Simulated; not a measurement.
# CuCl2Ca2O2, r2SCAN: a self-consistent calculation at fixed positions

Program: an electronic-structure code (development build), plane waves with its own PAW datasets. The cell is strained, with displaced atoms. It was generated, and needn't be a real material.

## Input

Lengths are in Å, energies in eV and positions fractional. Keys for the starting density, mixing and convergence are left out.

```yaml
crystal:
  lattice:
    - [0.007183, 3.954876, -0.033388]
    - [3.959194, 0.007183, 0.020387]
    - [1.943573, 2.045906, -7.660718]
  atoms:
    - { symbol: Cu, position: [0.424964, 0.568036, 0.978023], spin: 1.0 }
    - { symbol: Cl, position: [0.307001, 0.356619, 0.382713], spin: 0.0 }
    - { symbol: Cl, position: [0.697959, 0.722693, 0.615443], spin: 0.0 }
    - { symbol: Ca, position: [0.105199, 0.068717, 0.799162], spin: 0.0 }
    - { symbol: Ca, position: [0.908304, 0.909651, 0.248257], spin: 0.0 }
    - { symbol: O, position: [0.481075, 0.991441, 0.032488], spin: 0.0 }
    - { symbol: O, position: [0.964194, 0.555395, 0.980223], spin: 0.0 }
kpoints:
  mp_grid: { grid: [5, 5, 3], shift: [0.0, 0.0, 0.0] }
magnetization:
  spin_polarized: true
scf:
  occupations: { method: fermi_dirac }
hamiltonian:
  pseudopotentials: { kind: paw }
  xc: r2scan
basis:
  ecutwfc: 500
```

## Result

- Free energy: -13588.4260 eV per cell, -1941.2037 eV per atom (its zero depends on the PAW datasets)
- Energy extrapolated to zero smearing: -13588.4116 eV per cell
- Valence electrons: 65
- k-points at the start of the run: 38
- Spin: collinear
- Total spin moment of the cell: about 0.5 μB

Electrons near each atom are the smooth valence density's integral over a sphere (radii in Å: Cu 1.40, Cl 1.28, Ca 1.40, O 0.95). The spheres may overlap, only waves up to 11 Å⁻¹ are summed, and the values aren't ionic charges. The spin moments are the program's own, from other spheres that don't overlap.

| Atom | Electrons | Spin moment, μB |
|---|---|---|
| Cu 1 | 19.11 | 0.30 |
| Cl 2 | 6.27 | 0.00 |
| Cl 3 | 6.27 | 0.00 |
| Ca 4 | 8.49 | 0.00 |
| Ca 5 | 8.35 | 0.00 |
| O 6 | 5.64 | 0.10 |
| O 7 | 5.70 | 0.07 |

Long-wave Fourier components of the smooth valence density, as the integral over the cell of the density times exp(-iG·r), in electrons:

| h k l | d, Å | Re | Im |
|---|---|---|---|
| 0 0 1 | 7.653 | 22.7 | 1.55 |
| 1 0 1 | 3.845 | -7.63 | -8.59 |
| 0 1 0 | 3.842 | -6.12 | 10.4 |
| 0 0 2 | 3.826 | 14.0 | 7.27 |
| 0 1 1 | 3.823 | -9.75 | 4.94 |
| 1 0 0 | 3.813 | -6.48 | -7.12 |
| 1 0 2 | 3.151 | -10.7 | -4.24 |
| 0 1 -1 | 3.144 | -9.10 | 8.67 |
| 0 1 2 | 3.112 | -16.2 | 1.30 |
| 1 0 -1 | 3.100 | -12.1 | -6.56 |
| 1 1 1 | 2.803 | 21.4 | -0.20 |
| 1 -1 0 | 2.793 | 17.3 | 8.66 |
| 1 -1 1 | 2.640 | -1.55 | 7.98 |
| 1 1 2 | 2.636 | -0.69 | 6.21 |

This state isn't known to be the ground state.
